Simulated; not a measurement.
# Rh3Sc, r2SCAN: a self-consistent calculation at fixed positions

Program: an electronic-structure code (development build), plane waves with its own PAW datasets. The cell is strained, with displaced atoms. It was generated, and needn't be a real material.

## Input

Lengths are in Å, energies in eV and positions fractional. Keys for the starting density, mixing and convergence are left out.

```yaml
crystal:
  lattice:
    - [3.94527, 0.075297, 0.066102]
    - [0.075297, 4.018573, -0.094674]
    - [0.066102, -0.094674, 3.944816]
  atoms:
    - { symbol: Rh, position: [0.077931, 0.49782, 0.447651] }
    - { symbol: Rh, position: [0.477311, 0.96559, 0.477479] }
    - { symbol: Rh, position: [0.522333, 0.53136, 0.007372] }
    - { symbol: Sc, position: [0.948126, 0.022561, 0.946366] }
kpoints:
  mp_grid: { grid: [5, 5, 5], shift: [0.5, 0.0, 0.0] }
magnetization:
  spin_polarized: false
scf:
  occupations: { method: fermi_dirac }
  lower_state_search: "off"
hamiltonian:
  pseudopotentials: { kind: paw }
  xc: r2scan
basis:
  ecutwfc: 500
```

## Result

- Free energy: -21388.0952 eV per cell, -5347.0238 eV per atom (its zero depends on the PAW datasets)
- Energy extrapolated to zero smearing: -21388.0364 eV per cell
- Valence electrons: 62
- k-points at the start of the run: 63
- Spin: not polarised

Electrons near each atom are the smooth valence density's integral over a sphere (radii in Å: Rh 1.40, Sc 1.40). The spheres may overlap, only waves up to 11 Å⁻¹ are summed, and the values aren't ionic charges.

| Atom | Electrons |
|---|---|
| Rh 1 | 16.41 |
| Rh 2 | 16.43 |
| Rh 3 | 16.44 |
| Sc 4 | 9.78 |

Long-wave Fourier components of the smooth valence density, as the integral over the cell of the density times exp(-iG·r), in electrons:

| h k l | d, Å | Re | Im |
|---|---|---|---|
| 0 1 0 | 4.013 | -5.34 | 4.04 |
| 1 0 0 | 3.941 | -6.84 | -3.56 |
| 0 0 1 | 3.940 | -4.79 | -3.99 |
| 0 1 -1 | 2.882 | -5.32 | -5.26 |
| 1 1 0 | 2.868 | -3.15 | -1.19 |
| 1 0 1 | 2.836 | -5.58 | 10.1 |
| 1 -1 0 | 2.759 | -3.48 | 8.75 |
| 0 1 1 | 2.745 | -3.89 | 3.39 |
| 1 0 -1 | 2.739 | -0.92 | 8.12 |
| 1 1 -1 | 2.329 | 26.4 | -7.27 |
| 1 -1 1 | 2.324 | 27.9 | 2.73 |
| 1 1 1 | 2.309 | 26.9 | 2.08 |
| 1 -1 -1 | 2.201 | 24.7 | -5.88 |
| 0 2 0 | 2.006 | 22.8 | -0.66 |

This state isn't known to be the ground state.
